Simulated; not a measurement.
# NaBeH3, PBE: a self-consistent calculation at fixed positions

Program: an electronic-structure code (development build), plane waves with its own PAW datasets. The cell matches entry 4343940 of the Crystallography Open Database, at 0.978 times its volume per atom.

## Input

Lengths are in Å, energies in eV and positions fractional. Keys for the starting density, mixing and convergence are left out.

```yaml
crystal:
  lattice:
    - [3.2417, 0.0, 0.0]
    - [0.0, 3.2417, 0.0]
    - [0.0, 0.0, 3.2417]
  atoms:
    - { symbol: Na, position: [0.5, 0.5, 0.5] }
    - { symbol: Be, position: [0.0, 0.0, 0.0] }
    - { symbol: H, position: [0.0, 0.0, 0.5] }
    - { symbol: H, position: [0.5, 0.0, 0.0] }
    - { symbol: H, position: [0.0, 0.5, 0.0] }
kpoints:
  mp_grid: { grid: [6, 6, 6], shift: [0.5, 0.5, 0.5] }
magnetization:
  spin_polarized: false
scf:
  occupations: { method: fermi_dirac }
  lower_state_search: "off"
hamiltonian:
  pseudopotentials: { kind: paw }
  xc: pbe
basis:
  ecutwfc: 420
```

## Result

- Free energy: -1626.9890 eV per cell, -325.3978 eV per atom (its zero depends on the PAW datasets)
- Energy extrapolated to zero smearing: -1626.9890 eV per cell
- Valence electrons: 14
- k-points at the start of the run: 10
- Spin: not polarised

Electrons near each atom are the smooth valence density's integral over a sphere (radii in Å: Na 1.40, Be 1.31, H 0.66). The spheres may overlap, only waves up to 11 Å⁻¹ are summed, and the values aren't ionic charges.

| Atom | Electrons |
|---|---|
| Na 1 | 8.51 |
| Be 2 | 2.29 |
| H 3 | 0.72 |
| H 4 | 0.72 |
| H 5 | 0.72 |

Long-wave Fourier components of the smooth valence density, as its integral over the cell times exp(-iG·r), in electrons:

| h k l | d, Å | Re | Im |
|---|---|---|---|
| 0 0 1 | 3.242 | -5.42 | 0.00 |
| 0 1 0 | 3.242 | -5.42 | 0.00 |
| 1 0 0 | 3.242 | -5.42 | 0.00 |
| 0 1 1 | 2.292 | 5.40 | 0.00 |
| 0 1 -1 | 2.292 | 5.40 | 0.00 |
| 1 0 1 | 2.292 | 5.40 | 0.00 |
| 1 0 -1 | 2.292 | 5.40 | 0.00 |
| 1 1 0 | 2.292 | 5.40 | 0.00 |
| 1 -1 0 | 2.292 | 5.40 | 0.00 |
| 1 1 1 | 1.872 | -6.39 | 0.00 |
| 1 1 -1 | 1.872 | -6.39 | 0.00 |
| 1 -1 1 | 1.872 | -6.39 | 0.00 |
| 1 -1 -1 | 1.872 | -6.39 | 0.00 |
| 0 0 2 | 1.621 | 5.36 | 0.00 |

This state isn't known to be the ground state.
